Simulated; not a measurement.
# Se2Na2Cu2, PBE: a self-consistent calculation at fixed positions

Program: an electronic-structure code (development build), plane waves with its own PAW datasets. The cell is disordered. It was generated, and needn't be a real material.

## Input

Lengths are in Å, energies in eV and positions fractional. Keys for the starting density, mixing and convergence are left out.

```yaml
crystal:
  lattice:
    - [4.450035, 0.56729, 0.0223]
    - [-0.180498, 5.84336, 0.015043]
    - [-0.704462, 0.243814, 4.624643]
  atoms:
    - { symbol: Se, position: [0.99289, 0.765962, 0.778854] }
    - { symbol: Se, position: [0.494821, 0.551785, 0.8152] }
    - { symbol: Na, position: [0.560495, 0.315811, 0.33676] }
    - { symbol: Na, position: [0.462404, 0.02789, 0.834792] }
    - { symbol: Cu, position: [0.585035, 0.779839, 0.360068] }
    - { symbol: Cu, position: [0.072712, 0.033743, 0.262113] }
kpoints:
  mp_grid: { grid: [4, 3, 4], shift: [0.0, 0.5, 0.5] }
magnetization:
  spin_polarized: false
scf:
  occupations: { method: fermi_dirac }
  lower_state_search: "off"
hamiltonian:
  pseudopotentials: { kind: paw }
  xc: pbe
basis:
  ecutwfc: 420
```

## Result

- Free energy: -27160.0847 eV per cell, -4526.6808 eV per atom (its zero depends on the PAW datasets)
- Energy extrapolated to zero smearing: -27160.0586 eV per cell
- Valence electrons: 88
- k-points at the start of the run: 24
- Spin: not polarised

Electrons near each atom are the smooth valence density's integral over a sphere (radii in Å: Se 1.40, Na 1.40, Cu 1.40). The spheres may overlap, only waves up to 11 Å⁻¹ are summed, and the values aren't ionic charges.

| Atom | Electrons |
|---|---|
| Se 1 | 15.02 |
| Se 2 | 15.08 |
| Na 3 | 8.44 |
| Na 4 | 8.48 |
| Cu 5 | 18.43 |
| Cu 6 | 18.27 |

Long-wave Fourier components of the smooth valence density, as the integral over the cell of the density times exp(-iG·r), in electrons:

| h k l | d, Å | Re | Im |
|---|---|---|---|
| 0 1 0 | 5.804 | 13.1 | 23.4 |
| 0 0 1 | 4.627 | -4.34 | -4.36 |
| 1 0 0 | 4.419 | -13.8 | 2.24 |
| 0 1 1 | 3.755 | -13.9 | -21.9 |
| 1 1 0 | 3.709 | 12.2 | -8.45 |
| 0 1 -1 | 3.495 | 8.76 | 15.0 |
| 1 0 -1 | 3.454 | 2.06 | -3.61 |
| 1 -1 0 | 3.350 | 26.4 | -6.52 |
| 1 1 -1 | 3.005 | 24.6 | 9.27 |
| 1 0 1 | 2.988 | 7.13 | -9.22 |
| 1 -1 -1 | 2.933 | -13.6 | 5.58 |
| 0 2 0 | 2.902 | -0.39 | -2.36 |
| 1 1 1 | 2.795 | -16.5 | 1.92 |
| 1 2 0 | 2.552 | -4.63 | -19.0 |

This state isn't known to be the ground state.
